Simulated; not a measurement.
# Ir2LiO6Ag3, r2SCAN: a self-consistent calculation at fixed positions

Program: an electronic-structure code (development build), plane waves with its own PAW datasets. The cell matches entry 7700108 of the Crystallography Open Database, at 0.990 times its volume per atom.

## Input

Lengths are in Å, energies in eV and positions fractional. Keys for the starting density, mixing and convergence are left out.

```yaml
crystal:
  lattice:
    - [2.634387, 4.559537, 0.0]
    - [2.634387, -4.559537, 0.0]
    - [1.793458, 0.0, -6.22786]
  atoms:
    - { symbol: Ir, position: [0.3339, 0.6661, 0.0] }
    - { symbol: Ir, position: [0.6661, 0.3339, 0.0] }
    - { symbol: Li, position: [0.0, 0.0, 0.0] }
    - { symbol: O, position: [0.405, 0.405, 0.81] }
    - { symbol: O, position: [0.595, 0.595, 0.19] }
    - { symbol: O, position: [0.727, 0.063, 0.834] }
    - { symbol: O, position: [0.937, 0.273, 0.166] }
    - { symbol: O, position: [0.273, 0.937, 0.166] }
    - { symbol: O, position: [0.063, 0.727, 0.834] }
    - { symbol: Ag, position: [0.832, 0.168, 0.5] }
    - { symbol: Ag, position: [0.168, 0.832, 0.5] }
    - { symbol: Ag, position: [0.5, 0.5, 0.5] }
kpoints:
  mp_grid: { grid: [4, 4, 3], shift: [0.5, 0.5, 0.5] }
magnetization:
  spin_polarized: false
scf:
  occupations: { method: fermi_dirac, width: 0.0332 }
  lower_state_search: "off"
hamiltonian:
  pseudopotentials: { kind: paw }
  xc: r2scan
basis:
  ecutwfc: 500
```

## Result

- Free energy: -50319.0181 eV per cell, -4193.2515 eV per atom (its zero depends on the PAW datasets)
- Energy extrapolated to zero smearing: -50318.9967 eV per cell
- Valence electrons: 130
- k-points at the start of the run: 16
- Spin: not polarised

Electrons near each atom are the smooth valence density's integral over a sphere (radii in Å: Ir 1.40, Li 1.40, O 0.95, Ag 1.40). The spheres may overlap, only waves up to 11 Å⁻¹ are summed, and the values aren't ionic charges.

| Atom | Electrons |
|---|---|
| Ir 1 | 16.19 |
| Ir 2 | 16.19 |
| Li 3 | 3.55 |
| O 4 | 5.72 |
| O 5 | 5.72 |
| O 6 | 5.71 |
| O 7 | 5.71 |
| O 8 | 5.71 |
| O 9 | 5.71 |
| Ag 10 | 18.12 |
| Ag 11 | 18.12 |
| Ag 12 | 18.43 |

Long-wave Fourier components of the smooth valence density, as its integral over the cell times exp(-iG·r), in electrons:

| h k l | d, Å | Re | Im |
|---|---|---|---|
| 0 0 1 | 6.228 | -3.70 | 0.00 |
| 1 -1 0 | 4.559 | -11.3 | 0.00 |
| 0 1 0 | 4.426 | -11.3 | 0.00 |
| 1 0 0 | 4.426 | -11.3 | 0.00 |
| 0 1 1 | 4.108 | -9.07 | 0.00 |
| 1 0 1 | 4.108 | -9.07 | 0.00 |
| 1 -1 1 | 3.679 | -10.3 | 0.00 |
| 1 -1 -1 | 3.679 | -10.3 | 0.00 |
| 0 1 -1 | 3.255 | -7.61 | 0.00 |
| 1 0 -1 | 3.255 | -7.61 | 0.00 |
| 0 0 2 | 3.114 | 45.5 | 0.00 |
| 0 1 2 | 2.898 | -7.15 | 0.00 |
| 1 0 2 | 2.898 | -7.15 | 0.00 |
| 1 1 1 | 2.611 | -32.2 | 0.00 |

This state isn't known to be the ground state.
